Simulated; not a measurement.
# Li2CuSn, PBE +U: a self-consistent calculation at fixed positions

Program: an electronic-structure code (development build), plane waves with its own PAW datasets. The cell is a known structure type with other elements put in, at an estimated volume. It was generated, and needn't be a real material.

## Input

Lengths are in Å, energies in eV and positions fractional. Keys for the starting density, mixing and convergence are left out.

```yaml
crystal:
  lattice:
    - [0.0, 3.162827, 3.162827]
    - [3.162827, 0.0, 3.162827]
    - [3.162827, 3.162827, 0.0]
  atoms:
    - { symbol: Li, position: [0.5, 0.5, 0.5] }
    - { symbol: Cu, position: [0.75, 0.75, 0.75] }
    - { symbol: Li, position: [0.25, 0.25, 0.25] }
    - { symbol: Sn, position: [0.0, 0.0, 0.0] }
kpoints:
  mp_grid: { grid: [5, 5, 5], shift: [0.0, 0.0, 0.0] }
magnetization:
  spin_polarized: false
scf:
  occupations: { method: fermi_dirac }
  lower_state_search: "off"
hamiltonian:
  pseudopotentials: { kind: paw }
  xc: pbe
  hubbard:
    projectors: all-electron-ortho-atomic
    sites: [{ species: Cu, l: d, u_eff: 5.67 }]
basis:
  ecutwfc: 420
```

## Result

- Free energy: -13059.6798 eV per cell, -3264.9199 eV per atom (its zero depends on the PAW datasets)
- Energy extrapolated to zero smearing: -13059.6595 eV per cell
- Valence electrons: 39
- k-points at the start of the run: 10
- Spin: not polarised

Electrons near each atom are the smooth valence density's integral over a sphere (radii in Å: Li 1.40, Cu 1.40, Sn 1.40). The spheres may overlap, only waves up to 11 Å⁻¹ are summed, and the values aren't ionic charges.

| Atom | Electrons |
|---|---|
| Li 1 | 2.73 |
| Cu 2 | 18.50 |
| Li 3 | 2.94 |
| Sn 4 | 12.35 |

Eigenvalues of the Hubbard occupation matrices (for one spin):

- Cu 2 3d: 0.98 0.98 0.98 0.99 0.99

Long-wave Fourier components of the smooth valence density, as its integral over the cell times exp(-iG·r), in electrons:

| h k l | d, Å | Re | Im |
|---|---|---|---|
| 0 0 1 | 3.652 | 7.43 | 13.7 |
| 0 1 0 | 3.652 | 7.43 | 13.7 |
| 1 0 0 | 3.652 | 7.43 | 13.7 |
| 1 1 1 | 3.652 | 7.43 | -13.7 |
| 0 1 1 | 3.163 | -6.43 | 0.00 |
| 1 0 1 | 3.163 | -6.43 | 0.00 |
| 1 1 0 | 3.163 | -6.43 | 0.00 |
| 1 1 2 | 2.236 | 21.5 | 0.00 |
| 1 2 1 | 2.236 | 21.5 | 0.00 |
| 1 -1 0 | 2.236 | 21.5 | 0.00 |
| 2 1 1 | 2.236 | 21.5 | 0.00 |
| 0 1 -1 | 2.236 | 21.5 | 0.00 |
| 1 0 -1 | 2.236 | 21.5 | 0.00 |
| 0 1 2 | 1.907 | 3.41 | -9.50 |

This state isn't known to be the ground state.
